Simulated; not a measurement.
# RbO8AuSe2, a composed functional: a self-consistent calculation at fixed positions

Program: an electronic-structure code (development build), plane waves with its own PAW datasets. The cell is a known structure type with other elements put in, at an estimated volume, with no exact symmetry. It was generated, and needn't be a real material.

## Input

Lengths are in Å, energies in eV and positions fractional. Keys for the starting density, mixing and convergence are left out.

```yaml
crystal:
  lattice:
    - [-0.00109222, 5.20364701, -0.00887528]
    - [5.33838886, -2.60295085, 0.01346083]
    - [3.24791607, 0.01055121, -6.58368368]
  atoms:
    - { symbol: Rb, position: [0.495086, 0.996159, 0.501151] }
    - { symbol: O, position: [0.680575, 0.349853, 0.075124] }
    - { symbol: O, position: [0.321014, 0.650618, 0.923368] }
    - { symbol: Au, position: [0.001994, 0.998074, 0.000364] }
    - { symbol: O, position: [0.365457, 0.22617, 0.789349] }
    - { symbol: O, position: [0.133674, 0.765697, 0.213886] }
    - { symbol: O, position: [0.630219, 0.76296, 0.210191] }
    - { symbol: O, position: [0.870895, 0.245841, 0.790919] }
    - { symbol: Se, position: [0.700627, 0.398428, 0.835768] }
    - { symbol: Se, position: [0.30099, 0.607081, 0.156146] }
    - { symbol: O, position: [0.851037, 0.705296, 0.673472] }
    - { symbol: O, position: [0.145339, 0.292327, 0.328359] }
kpoints:
  mp_grid: { grid: [4, 4, 3], shift: [0.5, 0.0, 0.0] }
magnetization:
  spin_polarized: false
scf:
  occupations: { method: fermi_dirac }
  lower_state_search: "off"
hamiltonian:
  pseudopotentials: { kind: paw }
  xc: { exchange: { pbe: 0.29, rpw86: 0.71 }, correlation: pbe }
basis:
  ecutwfc: 420
```

## Result

- Free energy: -32044.4652 eV per cell, -2670.3721 eV per atom (its zero depends on the PAW datasets)
- Energy extrapolated to zero smearing: -32044.4650 eV per cell
- Valence electrons: 108
- k-points at the start of the run: 24
- Spin: not polarised

Electrons near each atom are the smooth valence density's integral over a sphere (radii in Å: Rb 1.40, O 0.95, Au 1.40, Se 1.40). The spheres may overlap, only waves up to 11 Å⁻¹ are summed, and the values aren't ionic charges.

| Atom | Electrons |
|---|---|
| Rb 1 | 7.44 |
| O 2 | 5.73 |
| O 3 | 5.78 |
| Au 4 | 18.12 |
| O 5 | 5.78 |
| O 6 | 5.78 |
| O 7 | 5.78 |
| O 8 | 5.85 |
| Se 9 | 18.51 |
| Se 10 | 18.24 |
| O 11 | 5.88 |
| O 12 | 5.79 |

Long-wave Fourier components of the smooth valence density, as its integral over the cell times exp(-iG·r), in electrons:

| h k l | d, Å | Re | Im |
|---|---|---|---|
| 0 0 1 | 6.589 | 34.9 | 0.42 |
| 0 1 1 | 5.086 | 15.0 | -0.15 |
| 0 1 0 | 4.791 | -6.47 | 0.66 |
| 1 -1 0 | 4.576 | 1.19 | -0.77 |
| 1 0 0 | 4.569 | 2.75 | -0.42 |
| 1 0 1 | 4.197 | -13.8 | -0.33 |
| 1 -1 -1 | 4.188 | -15.0 | 0.30 |
| 0 1 2 | 3.539 | 45.3 | 0.59 |
| 1 -1 1 | 3.439 | 27.9 | -0.09 |
| 1 0 -1 | 3.428 | 28.4 | -0.34 |
| 0 0 2 | 3.295 | -8.74 | -0.28 |
| 0 1 -1 | 3.252 | -22.6 | 0.93 |
| 1 0 2 | 2.992 | -0.60 | -0.43 |
| 1 -1 -2 | 2.983 | -0.72 | 0.88 |

This state isn't known to be the ground state.
